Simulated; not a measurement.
# Cs2AgAuCl6, r2SCAN: a self-consistent calculation at fixed positions

Program: an electronic-structure code (development build), plane waves with its own PAW datasets. The cell is strained, with displaced atoms. It was generated, and needn't be a real material.

## Input

Lengths are in Å, energies in eV and positions fractional. Keys for the starting density, mixing and convergence are left out.

```yaml
crystal:
  lattice:
    - [-0.152653, 5.007667, 5.273538]
    - [5.137982, -0.136611, 5.257495]
    - [5.211592, 5.065235, -0.21022]
  atoms:
    - { symbol: Cs, position: [0.246519, 0.25118, 0.252504] }
    - { symbol: Cs, position: [0.749952, 0.758941, 0.756013] }
    - { symbol: Ag, position: [0.493197, 0.515127, 0.496653] }
    - { symbol: Au, position: [0.012047, 0.98195, 0.009809] }
    - { symbol: Cl, position: [0.769115, 0.249108, 0.228553] }
    - { symbol: Cl, position: [0.241099, 0.748775, 0.25589] }
    - { symbol: Cl, position: [0.226954, 0.7744, 0.768874] }
    - { symbol: Cl, position: [0.765624, 0.250465, 0.767531] }
    - { symbol: Cl, position: [0.242239, 0.255787, 0.754554] }
    - { symbol: Cl, position: [0.772603, 0.743736, 0.226873] }
kpoints:
  mp_grid: { grid: [3, 3, 3], shift: [0.5, 0.5, 0.5] }
magnetization:
  spin_polarized: false
scf:
  occupations: { method: fermi_dirac, width: 0.1211 }
  lower_state_search: "off"
hamiltonian:
  pseudopotentials: { kind: paw }
  xc: r2scan
basis:
  ecutwfc: 500
```

## Result

- Free energy: -38652.8987 eV per cell, -3865.2899 eV per atom (its zero depends on the PAW datasets)
- Energy extrapolated to zero smearing: -38652.8336 eV per cell
- Valence electrons: 98
- k-points at the start of the run: 14
- Spin: not polarised

Electrons near each atom are the smooth valence density's integral over a sphere (radii in Å: Cs 1.40, Ag 1.40, Au 1.40, Cl 1.28). The spheres may overlap, only waves up to 11 Å⁻¹ are summed, and the values aren't ionic charges.

| Atom | Electrons |
|---|---|
| Cs 1 | 6.68 |
| Cs 2 | 6.68 |
| Ag 3 | 17.81 |
| Au 4 | 17.74 |
| Cl 5 | 6.18 |
| Cl 6 | 6.25 |
| Cl 7 | 6.24 |
| Cl 8 | 6.19 |
| Cl 9 | 6.17 |
| Cl 10 | 6.20 |

Long-wave Fourier components of the smooth valence density, as the integral over the cell of the density times exp(-iG·r), in electrons:

| h k l | d, Å | Re | Im |
|---|---|---|---|
| 0 0 1 | 6.174 | 2.79 | -1.32 |
| 1 0 0 | 6.087 | 3.41 | -1.99 |
| 0 1 0 | 6.069 | 0.36 | 3.31 |
| 1 1 1 | 5.859 | 0.94 | -0.04 |
| 1 1 0 | 5.364 | 31.3 | -0.39 |
| 0 1 1 | 5.247 | 31.5 | 0.92 |
| 1 0 1 | 5.102 | 31.2 | 0.47 |
| 1 0 -1 | 3.834 | 28.3 | 1.86 |
| 0 1 -1 | 3.768 | 27.2 | -0.24 |
| 1 -1 0 | 3.688 | 27.0 | -1.18 |
| 1 2 1 | 3.673 | 26.9 | -1.04 |
| 2 1 1 | 3.629 | 26.9 | -0.54 |
| 1 1 2 | 3.628 | 27.1 | 0.57 |
| 1 1 -1 | 3.282 | -0.84 | 2.23 |

This state isn't known to be the ground state.
